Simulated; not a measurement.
# Pt2Zn2, PBE: a self-consistent calculation at fixed positions

Program: an electronic-structure code (development build), plane waves with its own PAW datasets. The cell is strained, with displaced atoms. It was generated, and needn't be a real material.

## Input

Lengths are in Å, energies in eV and positions fractional. Keys for the starting density, mixing and convergence are left out.

```yaml
crystal:
  lattice:
    - [5.938648, 0.054521, 0.091137]
    - [0.02726, 3.014344, 0.037658]
    - [0.055847, 0.046152, 3.465465]
  atoms:
    - { symbol: Pt, position: [0.002969, 0.032138, 0.002369] }
    - { symbol: Pt, position: [0.496425, 0.040542, 0.007334] }
    - { symbol: Zn, position: [0.248457, 0.535177, 0.464803] }
    - { symbol: Zn, position: [0.760672, 0.483215, 0.50571] }
kpoints:
  mp_grid: { grid: [3, 6, 5], shift: [0.0, 0.0, 0.0] }
magnetization:
  spin_polarized: false
scf:
  occupations: { method: fermi_dirac }
  lower_state_search: "off"
hamiltonian:
  pseudopotentials: { kind: paw }
  xc: pbe
basis:
  ecutwfc: 420
```

## Result

- Free energy: -31686.0480 eV per cell, -7921.5120 eV per atom (its zero depends on the PAW datasets)
- Energy extrapolated to zero smearing: -31686.0314 eV per cell
- Valence electrons: 60
- k-points at the start of the run: 46
- Spin: not polarised

Electrons near each atom are the smooth valence density's integral over a sphere (radii in Å: Pt 1.40, Zn 1.40). The spheres may overlap, only waves up to 11 Å⁻¹ are summed, and the values aren't ionic charges.

| Atom | Electrons |
|---|---|
| Pt 1 | 16.96 |
| Pt 2 | 16.92 |
| Zn 3 | 11.38 |
| Zn 4 | 11.33 |

Long-wave Fourier components of the smooth valence density, as its integral over the cell times exp(-iG·r), in electrons:

| h k l | d, Å | Re | Im |
|---|---|---|---|
| 1 0 0 | 5.936 | 0.82 | -0.67 |
| 0 0 1 | 3.463 | 6.54 | -2.43 |
| 1 0 1 | 3.033 | -2.82 | -0.28 |
| 0 1 0 | 3.013 | 4.61 | -4.00 |
| 2 0 0 | 2.968 | 4.82 | 1.05 |
| 1 0 -1 | 2.952 | 1.52 | -0.96 |
| 1 1 0 | 2.706 | 2.00 | -0.06 |
| 1 -1 0 | 2.668 | -2.95 | -0.97 |
| 0 1 1 | 2.302 | 29.5 | -3.56 |
| 2 0 1 | 2.289 | 29.6 | 0.07 |
| 0 1 -1 | 2.245 | 28.2 | -5.00 |
| 2 0 -1 | 2.220 | 28.6 | -1.55 |
| 1 1 1 | 2.172 | 0.13 | 0.30 |
| 2 1 0 | 2.133 | 27.2 | -4.71 |

This state isn't known to be the ground state.
